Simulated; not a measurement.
# CuAl2Se4, PBE: a self-consistent calculation at fixed positions

Program: an electronic-structure code (development build), plane waves with its own PAW datasets. The cell is a known structure type with other elements put in, at an estimated volume. It was generated, and needn't be a real material.

## Input

Lengths are in Å, energies in eV and positions fractional. Keys for the starting density, mixing and convergence are left out.

```yaml
crystal:
  lattice:
    - [0.0, 5.484295, 0.0]
    - [5.484295, 0.0, 0.0]
    - [2.742148, 2.742148, -5.431475]
  atoms:
    - { symbol: Cu, position: [0.0, 0.0, 0.0] }
    - { symbol: Al, position: [0.75, 0.25, 0.5] }
    - { symbol: Se, position: [0.38, 0.39, 0.74] }
    - { symbol: Se, position: [0.61, 0.12, 0.26] }
    - { symbol: Se, position: [0.88, 0.87, 0.74] }
    - { symbol: Se, position: [0.13, 0.62, 0.26] }
    - { symbol: Al, position: [0.5, 0.5, 0.0] }
kpoints:
  mp_grid: { grid: [4, 4, 4], shift: [0.0, 0.0, 0.5] }
magnetization:
  spin_polarized: false
scf:
  occupations: { method: fermi_dirac, width: 0.0125 }
  lower_state_search: "off"
hamiltonian:
  pseudopotentials: { kind: paw }
  xc: pbe
basis:
  ecutwfc: 420
```

## Result

- Free energy: -29580.6390 eV per cell, -4225.8056 eV per atom (its zero depends on the PAW datasets)
- Energy extrapolated to zero smearing: -29580.6366 eV per cell
- Valence electrons: 89
- k-points at the start of the run: 12
- Spin: not polarised

Electrons near each atom are the smooth valence density's integral over a sphere (radii in Å: Cu 1.40, Al 1.40, Se 1.40). The spheres may overlap, only waves up to 11 Å⁻¹ are summed, and the values aren't ionic charges.

| Atom | Electrons |
|---|---|
| Cu 1 | 18.55 |
| Al 2 | 2.36 |
| Se 3 | 15.16 |
| Se 4 | 15.16 |
| Se 5 | 15.16 |
| Se 6 | 15.16 |
| Al 7 | 2.36 |

Long-wave Fourier components of the smooth valence density, as its integral over the cell times exp(-iG·r), in electrons:

| h k l | d, Å | Re | Im |
|---|---|---|---|
| 0 0 1 | 5.431 | 13.8 | 0.00 |
| 0 1 0 | 4.896 | 14.3 | -0.24 |
| 0 1 1 | 4.896 | 14.3 | 0.24 |
| 1 0 0 | 4.896 | 14.3 | 0.24 |
| 1 0 1 | 4.896 | 14.3 | -0.24 |
| 1 -1 0 | 3.878 | 15.9 | 0.00 |
| 1 1 1 | 3.878 | 15.9 | 0.00 |
| 1 1 2 | 3.156 | 16.0 | -44.9 |
| 1 -1 1 | 3.156 | 16.0 | 44.9 |
| 1 -1 -1 | 3.156 | 16.0 | -44.9 |
| 1 1 0 | 3.156 | 16.0 | 44.9 |
| 0 1 2 | 3.022 | 15.2 | -1.23 |
| 0 1 -1 | 3.022 | 15.2 | 1.23 |
| 1 0 2 | 3.022 | 15.2 | 1.23 |

This state isn't known to be the ground state.
